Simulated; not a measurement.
# Rh4Te4Se, a composed functional: a self-consistent calculation at fixed positions

Program: an electronic-structure code (development build), plane waves with its own PAW datasets. The cell is a crystal's, with a point defect. It was generated, and needn't be a real material.

## Input

Lengths are in Å, energies in eV and positions fractional. Keys for the starting density, mixing and convergence are left out.

```yaml
crystal:
  lattice:
    - [6.204181, 3.738985, 0.08072]
    - [-1.982834, 3.591369, 0.04001]
    - [0.028874, 0.082207, 5.927872]
  atoms:
    - { symbol: Rh, position: [0.021739, 0.970302, 0.001404] }
    - { symbol: Rh, position: [0.509111, 0.499963, 0.000825] }
    - { symbol: Rh, position: [0.000818, 0.966459, 0.506581] }
    - { symbol: Rh, position: [0.509587, 0.503949, 0.508976] }
    - { symbol: Te, position: [0.172452, 0.503531, 0.251535] }
    - { symbol: Te, position: [0.667119, 0.994989, 0.244278] }
    - { symbol: Te, position: [0.343103, 0.994764, 0.754644] }
    - { symbol: Te, position: [0.82859, 0.463969, 0.747599] }
    - { symbol: Se, position: [0.175666, 0.552567, 0.615697] }
kpoints:
  mp_grid: { grid: [3, 5, 3], shift: [0.5, 0.0, 0.0] }
magnetization:
  spin_polarized: false
scf:
  occupations: { method: fermi_dirac, width: 0.0216 }
  lower_state_search: "off"
hamiltonian:
  pseudopotentials: { kind: paw }
  xc: { exchange: r2scan, correlation: pbesol }
basis:
  ecutwfc: 500
```

## Result

- Free energy: -59189.3980 eV per cell, -6576.5998 eV per atom (its zero depends on the PAW datasets)
- Energy extrapolated to zero smearing: -59189.3943 eV per cell
- Valence electrons: 148
- k-points at the start of the run: 23
- Spin: not polarised

Electrons near each atom are the smooth valence density's integral over a sphere (radii in Å: Rh 1.40, Te 1.40, Se 1.40). The spheres may overlap, only waves up to 11 Å⁻¹ are summed, and the values aren't ionic charges.

| Atom | Electrons |
|---|---|
| Rh 1 | 16.26 |
| Rh 2 | 16.29 |
| Rh 3 | 16.63 |
| Rh 4 | 16.38 |
| Te 5 | 14.51 |
| Te 6 | 14.11 |
| Te 7 | 14.39 |
| Te 8 | 14.21 |
| Se 9 | 16.23 |

Long-wave Fourier components of the smooth valence density, as its integral over the cell times exp(-iG·r), in electrons:

| h k l | d, Å | Re | Im |
|---|---|---|---|
| 1 0 0 | 7.237 | 4.98 | -13.0 |
| 0 0 1 | 5.926 | -9.94 | 10.7 |
| 1 0 1 | 4.635 | 1.90 | 10.1 |
| 1 0 -1 | 4.537 | -12.1 | 3.85 |
| 0 1 0 | 4.099 | -12.2 | 8.07 |
| 1 1 0 | 3.626 | 28.2 | 12.5 |
| 2 0 0 | 3.619 | 19.8 | -15.3 |
| 1 -1 0 | 3.510 | 15.7 | 2.67 |
| 0 1 1 | 3.401 | 9.11 | -10.7 |
| 0 1 -1 | 3.342 | 9.18 | 3.94 |
| 1 1 1 | 3.131 | 28.3 | -7.87 |
| 2 0 1 | 3.119 | -22.9 | 1.54 |
| 2 0 -1 | 3.059 | 31.2 | 5.97 |
| 1 1 -1 | 3.055 | -25.4 | -11.1 |

This state isn't known to be the ground state.
